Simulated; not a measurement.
# Si2Cu2Nd, RPBE: a self-consistent calculation at fixed positions

Program: an electronic-structure code (development build), plane waves with its own PAW datasets. The cell is a known structure type with other elements put in, at an estimated volume. It was generated, and needn't be a real material.

## Input

Lengths are in Å, energies in eV and positions fractional. Keys for the starting density, mixing and convergence are left out.

```yaml
crystal:
  lattice:
    - [0.0, 4.01452, 0.0]
    - [4.01452, 0.0, 0.0]
    - [2.00726, 2.00726, -4.969913]
  atoms:
    - { symbol: Si, position: [0.375, 0.375, 0.25] }
    - { symbol: Si, position: [0.625, 0.625, 0.75] }
    - { symbol: Cu, position: [0.75, 0.25, 0.5] }
    - { symbol: Cu, position: [0.25, 0.75, 0.5] }
    - { symbol: Nd, position: [0.0, 0.0, 0.0] }
kpoints:
  mp_grid: { grid: [5, 5, 4], shift: [0.0, 0.0, 0.0] }
magnetization:
  spin_polarized: false
scf:
  occupations: { method: fermi_dirac, width: 0.0816 }
  lower_state_search: "off"
hamiltonian:
  pseudopotentials: { kind: paw }
  xc: rpbe
basis:
  ecutwfc: 420
```

## Result

- Free energy: -21880.7165 eV per cell, -4376.1433 eV per atom (its zero depends on the PAW datasets)
- Energy extrapolated to zero smearing: -21880.4982 eV per cell
- Valence electrons: 60
- k-points at the start of the run: 33
- Spin: not polarised

Electrons near each atom are the smooth valence density's integral over a sphere (radii in Å: Si 1.40, Cu 1.40, Nd 1.40). The spheres may overlap, only waves up to 11 Å⁻¹ are summed, and the values aren't ionic charges.

| Atom | Electrons |
|---|---|
| Si 1 | 3.60 |
| Si 2 | 3.60 |
| Cu 3 | 18.81 |
| Cu 4 | 18.81 |
| Nd 5 | 11.57 |

Long-wave Fourier components of the smooth valence density, as its integral over the cell times exp(-iG·r), in electrons:

| h k l | d, Å | Re | Im |
|---|---|---|---|
| 0 0 1 | 4.970 | -23.8 | 0.00 |
| 0 1 0 | 3.722 | 5.76 | 0.00 |
| 0 1 1 | 3.722 | 5.76 | 0.00 |
| 1 0 0 | 3.722 | 5.76 | 0.00 |
| 1 0 1 | 3.722 | 5.76 | 0.00 |
| 1 1 1 | 2.839 | -20.6 | 0.00 |
| 1 -1 0 | 2.839 | -20.6 | 0.00 |
| 0 1 2 | 2.555 | 6.01 | 0.00 |
| 0 1 -1 | 2.555 | 6.01 | 0.00 |
| 1 0 2 | 2.555 | 6.01 | 0.00 |
| 1 0 -1 | 2.555 | 6.01 | 0.00 |
| 0 0 2 | 2.485 | 30.1 | 0.00 |
| 1 1 0 | 2.465 | 31.0 | 0.00 |
| 1 1 2 | 2.465 | 31.0 | 0.00 |

This state isn't known to be the ground state.
